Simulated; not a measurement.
# F8Ag2Na2, PBE: a self-consistent calculation at fixed positions

Program: an electronic-structure code (development build), plane waves with its own PAW datasets. The cell is strained, with displaced atoms. It was generated, and needn't be a real material.

## Input

Lengths are in Å, energies in eV and positions fractional. Keys for the starting density, mixing and convergence are left out.

```yaml
crystal:
  lattice:
    - [0.00867, 5.553617, -0.029531]
    - [5.546249, 0.00867, 0.007419]
    - [2.770388, 2.809288, -5.304196]
  atoms:
    - { symbol: F, position: [0.803676, 0.2763, 0.745438] }
    - { symbol: F, position: [0.306803, 0.448109, 0.750521] }
    - { symbol: F, position: [0.41544, 0.91804, 0.758092] }
    - { symbol: F, position: [0.945604, 0.804956, 0.745472] }
    - { symbol: F, position: [0.70597, 0.550625, 0.227713] }
    - { symbol: F, position: [0.187712, 0.707871, 0.249043] }
    - { symbol: F, position: [0.055278, 0.204212, 0.236903] }
    - { symbol: F, position: [0.553008, 0.062096, 0.246067] }
    - { symbol: Ag, position: [0.505352, 0.990437, 0.990358] }
    - { symbol: Ag, position: [0.992073, 0.511347, 0.014406] }
    - { symbol: Na, position: [0.265155, 0.227833, 0.526901] }
    - { symbol: Na, position: [0.743151, 0.733343, 0.498569] }
kpoints:
  mp_grid: { grid: [4, 4, 4], shift: [0.0, 0.0, 0.0] }
magnetization:
  spin_polarized: false
scf:
  occupations: { method: fermi_dirac }
  lower_state_search: "off"
hamiltonian:
  pseudopotentials: { kind: paw }
  xc: pbe
basis:
  ecutwfc: 420
```

## Result

- Free energy: -24617.9079 eV per cell, -2051.4923 eV per atom (its zero depends on the PAW datasets)
- Energy extrapolated to zero smearing: -24617.9073 eV per cell
- Valence electrons: 112
- k-points at the start of the run: 36
- Spin: not polarised

Electrons near each atom are the smooth valence density's integral over a sphere (radii in Å: F 0.96, Ag 1.40, Na 1.40). The spheres may overlap, only waves up to 11 Å⁻¹ are summed, and the values aren't ionic charges.

| Atom | Electrons |
|---|---|
| F 1 | 6.70 |
| F 2 | 6.67 |
| F 3 | 6.67 |
| F 4 | 6.67 |
| F 5 | 6.84 |
| F 6 | 6.68 |
| F 7 | 6.69 |
| F 8 | 6.64 |
| Ag 9 | 18.50 |
| Ag 10 | 19.04 |
| Na 11 | 8.33 |
| Na 12 | 8.27 |

Long-wave Fourier components of the smooth valence density, as the integral over the cell of the density times exp(-iG·r), in electrons:

| h k l | d, Å | Re | Im |
|---|---|---|---|
| 0 0 1 | 5.293 | 18.2 | 0.91 |
| 1 0 1 | 4.939 | 3.17 | -1.31 |
| 0 1 0 | 4.918 | 0.92 | 2.51 |
| 0 1 1 | 4.907 | -0.38 | 4.89 |
| 1 0 0 | 4.896 | -0.01 | 0.35 |
| 1 1 1 | 3.930 | -23.1 | 1.87 |
| 1 -1 0 | 3.918 | -23.8 | -2.80 |
| 1 1 2 | 3.164 | -42.1 | 1.27 |
| 1 -1 1 | 3.163 | -40.4 | 3.62 |
| 1 1 0 | 3.147 | -37.1 | -1.74 |
| 1 -1 -1 | 3.135 | -36.3 | -0.76 |
| 1 0 2 | 2.993 | -2.31 | -2.23 |
| 0 1 -1 | 2.981 | -0.65 | -1.09 |
| 0 1 2 | 2.974 | -3.29 | 6.41 |

This state isn't known to be the ground state.
